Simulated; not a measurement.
# Se6Cu6, PBE +U: a self-consistent calculation at fixed positions

Program: an electronic-structure code (development build), plane waves with its own PAW datasets. The cell matches entry 2106768 of the Crystallography Open Database, at 0.994 times its volume per atom.

## Input

Lengths are in Å, energies in eV and positions fractional. Keys for the starting density, mixing and convergence are left out.

```yaml
crystal:
  lattice:
    - [3.59658344, 0.0, 0.0]
    - [-1.79829172, 3.11473706, 0.0]
    - [0.0, 0.0, 14.56696129]
  atoms:
    - { symbol: Se, position: [0.3333, 0.6667, 0.25] }
    - { symbol: Se, position: [0.6666, 0.3333, 0.75] }
    - { symbol: Cu, position: [0.3333, 0.6667, 0.75] }
    - { symbol: Cu, position: [0.6666, 0.3333, 0.25] }
    - { symbol: Cu, position: [0.3333, 0.6667, 0.1] }
    - { symbol: Cu, position: [0.6666, 0.3333, 0.6] }
    - { symbol: Cu, position: [0.3333, 0.6667, 0.4] }
    - { symbol: Cu, position: [0.6667, 0.3334, 0.9] }
    - { symbol: Se, position: [0.0, 0.0, 0.075] }
    - { symbol: Se, position: [0.0, 0.0, 0.575] }
    - { symbol: Se, position: [0.0, 0.0, 0.425] }
    - { symbol: Se, position: [0.0, 0.0, 0.925] }
kpoints:
  mp_grid: { grid: [6, 6, 2], shift: [0.0, 0.0, 0.5] }
magnetization:
  spin_polarized: true
scf:
  occupations: { method: fermi_dirac }
hamiltonian:
  pseudopotentials: { kind: paw }
  xc: pbe
  hubbard:
    projectors: all-electron-ortho-atomic
    sites: [{ species: Cu, l: d, u_eff: 4.17 }]
basis:
  ecutwfc: 420
```

## Result

- Free energy: -72551.7095 eV per cell, -6045.9758 eV per atom (its zero depends on the PAW datasets)
- Energy extrapolated to zero smearing: -72551.6565 eV per cell
- Valence electrons: 210
- k-points at the start of the run: 36
- Spin: collinear, with every site's spin moment under 0.01 μB

Electrons near each atom are the smooth valence density's integral over a sphere (radii in Å: Se 1.40, Cu 1.40). The spheres may overlap, only waves up to 11 Å⁻¹ are summed, and the values aren't ionic charges.

| Atom | Electrons |
|---|---|
| Se 1 | 16.32 |
| Se 2 | 16.32 |
| Cu 3 | 19.73 |
| Cu 4 | 19.73 |
| Cu 5 | 19.90 |
| Cu 6 | 19.90 |
| Cu 7 | 19.90 |
| Cu 8 | 19.90 |
| Se 9 | 16.08 |
| Se 10 | 16.07 |
| Se 11 | 16.07 |
| Se 12 | 16.08 |

Long-wave Fourier components of the smooth valence density, as its integral over the cell times exp(-iG·r), in electrons:

| h k l | d, Å | Re | Im |
|---|---|---|---|
| 0 0 2 | 7.284 | -8.62 | 0.00 |
| 0 0 4 | 3.642 | -10.1 | 0.00 |
| 0 1 0 | 3.115 | -11.3 | 0.00 |
| 1 0 0 | 3.115 | -11.3 | -0.01 |
| 1 -1 0 | 3.115 | -11.3 | -0.02 |
| 0 1 1 | 3.046 | 23.5 | 0.00 |
| 0 1 -1 | 3.046 | -23.5 | 0.01 |
| 1 0 1 | 3.046 | -23.5 | 0.00 |
| 1 0 -1 | 3.046 | 23.5 | 0.01 |
| 1 -1 1 | 3.046 | 23.5 | 0.01 |
| 1 -1 -1 | 3.046 | -23.5 | -0.01 |
| 0 1 2 | 2.864 | 40.8 | -0.01 |
| 0 1 -2 | 2.864 | 40.8 | 0.01 |
| 1 0 2 | 2.864 | 40.8 | 0.01 |

This state isn't known to be the ground state.
